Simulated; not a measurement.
# Fe2O2Cl2, B3LYP5: a self-consistent calculation at fixed positions

Program: an electronic-structure code (development build), plane waves with its own PAW datasets. The cell is strained, with displaced atoms. It was generated, and needn't be a real material.

## Input

Lengths are in Å, energies in eV and positions fractional. Keys for the starting density, mixing and convergence are left out.

```yaml
crystal:
  lattice:
    - [3.862131, -0.039615, 0.079104]
    - [-0.083984, 8.231556, -0.006807]
    - [0.069611, -0.002825, 3.264333]
  atoms:
    - { symbol: Fe, position: [0.9899, 0.095388, 0.48026], spin: 4.0 }
    - { symbol: Fe, position: [0.511457, 0.902898, 0.027567], spin: 4.0 }
    - { symbol: O, position: [0.997069, 0.921232, 0.978983], spin: 0.0 }
    - { symbol: O, position: [0.489102, 0.076117, 0.495616], spin: 0.0 }
    - { symbol: Cl, position: [0.998861, 0.3105, 0.002772], spin: 0.0 }
    - { symbol: Cl, position: [0.488343, 0.69107, 0.477029], spin: 0.0 }
kpoints:
  mp_grid: { grid: [5, 3, 6], shift: [0, 0, 0] }
magnetization:
  spin_polarized: true
scf:
  occupations: { method: fermi_dirac, width: 0.0481 }
hamiltonian:
  pseudopotentials: { kind: paw }
  xc: b3lyp5
basis:
  ecutwfc: 420
```

## Result

- Free energy: -12272.6185 eV per cell, -2045.4364 eV per atom (its zero depends on the PAW datasets)
- Energy extrapolated to zero smearing: -12272.6185 eV per cell
- Valence electrons: 58
- k-points at the start of the run: 46
- Spin: collinear
- Total spin moment of the cell: about 10.0 μB

Electrons near each atom are the smooth valence density's integral over a sphere (radii in Å: Fe 1.40, O 0.95, Cl 1.28). The spheres may overlap, only waves up to 11 Å⁻¹ are summed, and the values aren't ionic charges. The spin moments are the program's own, from other spheres that don't overlap.

| Atom | Electrons | Spin moment, μB |
|---|---|---|
| Fe 1 | 15.55 | 3.86 |
| Fe 2 | 15.63 | 3.80 |
| O 3 | 5.75 | 0.46 |
| O 4 | 5.75 | 0.46 |
| Cl 5 | 6.23 | 0.25 |
| Cl 6 | 6.25 | 0.25 |

Long-wave Fourier components of the smooth valence density, as its integral over the cell times exp(-iG·r), in electrons:

| h k l | d, Å | Re | Im |
|---|---|---|---|
| 0 1 0 | 8.230 | 30.1 | 0.24 |
| 0 2 0 | 4.115 | 7.68 | 0.27 |
| 1 0 0 | 3.859 | 0.02 | 1.15 |
| 1 -1 0 | 3.522 | -0.05 | 18.1 |
| 1 1 0 | 3.467 | 0.05 | -15.5 |
| 0 0 1 | 3.262 | -0.08 | -3.62 |
| 0 1 -1 | 3.034 | -0.67 | 12.3 |
| 0 1 1 | 3.032 | 0.17 | 8.05 |
| 1 -2 0 | 2.844 | 0.72 | 9.32 |
| 1 2 0 | 2.787 | -0.42 | -8.22 |
| 0 3 0 | 2.743 | 1.30 | -0.14 |
| 0 2 -1 | 2.558 | -0.06 | 29.4 |
| 0 2 1 | 2.555 | -0.62 | 28.4 |
| 1 0 1 | 2.544 | -6.52 | 2.13 |

This state isn't known to be the ground state. A hybrid can settle in a wrong state on a partly filled d or f shell, so these values are doubtful.
